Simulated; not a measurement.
# B3C2Y2Si, r2SCAN: a self-consistent calculation at fixed positions

Program: an electronic-structure code (development build), plane waves with its own PAW datasets. The cell is a crystal's, with a point defect. It was generated, and needn't be a real material.

## Input

Lengths are in Å, energies in eV and positions fractional. Keys for the starting density, mixing and convergence are left out.

```yaml
crystal:
  lattice:
    - [3.690285, -0.002805, -0.001085]
    - [1.850812, -7.485175, 0.005134]
    - [0.001157, 0.002995, -3.934776]
  atoms:
    - { symbol: B, position: [0.987116, 0.005973, 0.994488] }
    - { symbol: C, position: [0.098523, 0.789897, 0.992041] }
    - { symbol: C, position: [0.885618, 0.207811, 0.00209] }
    - { symbol: B, position: [0.216471, 0.568243, 0.997121] }
    - { symbol: B, position: [0.788431, 0.442069, 0.995602] }
    - { symbol: "Y", position: [0.358006, 0.269638, 0.498241] }
    - { symbol: "Y", position: [0.649265, 0.728558, 0.506268] }
    - { symbol: Si, position: [0.577751, 0.015133, 0.075519] }
kpoints:
  mp_grid: { grid: [5, 3, 5], shift: [0.0, 0.0, 0.0] }
magnetization:
  spin_polarized: false
scf:
  occupations: { method: tetrahedron }
  lower_state_search: "off"
hamiltonian:
  pseudopotentials: { kind: paw }
  xc: r2scan
basis:
  ecutwfc: 500
```

## Result

- Free energy: -9326.9348 eV per cell, -1165.8668 eV per atom (its zero depends on the PAW datasets)
- Valence electrons: 43
- k-points at the start of the run: 38
- Spin: not polarised

Electrons near each atom are the smooth valence density's integral over a sphere (radii in Å: B 1.15, C 1.06, Y 1.40, Si 1.40). The spheres may overlap, only waves up to 11 Å⁻¹ are summed, and the values aren't ionic charges.

| Atom | Electrons |
|---|---|
| B 1 | 3.94 |
| C 2 | 3.90 |
| C 3 | 3.98 |
| B 4 | 2.77 |
| B 5 | 2.66 |
| Y 6 | 8.93 |
| Y 7 | 8.86 |
| Si 8 | 4.49 |

Long-wave Fourier components of the smooth valence density, as its integral over the cell times exp(-iG·r), in electrons:

| h k l | d, Å | Re | Im |
|---|---|---|---|
| 0 1 0 | 7.484 | 0.46 | -0.26 |
| 0 0 1 | 3.935 | -0.31 | -0.46 |
| 0 2 0 | 3.742 | -11.3 | -0.89 |
| 1 1 0 | 3.584 | -3.63 | 1.47 |
| 1 0 0 | 3.582 | -2.36 | 1.36 |
| 0 1 -1 | 3.485 | 3.56 | 0.71 |
| 0 1 1 | 3.481 | 2.44 | -0.85 |
| 1 2 0 | 2.969 | 5.55 | 0.74 |
| 1 -1 0 | 2.965 | 5.86 | 0.26 |
| 0 2 -1 | 2.714 | 8.74 | 0.16 |
| 0 2 1 | 2.709 | 8.49 | -0.83 |
| 1 1 1 | 2.650 | 10.9 | 0.88 |
| 1 0 1 | 2.650 | 9.79 | 0.87 |
| 1 1 -1 | 2.649 | 10.4 | 0.22 |

This state isn't known to be the ground state.
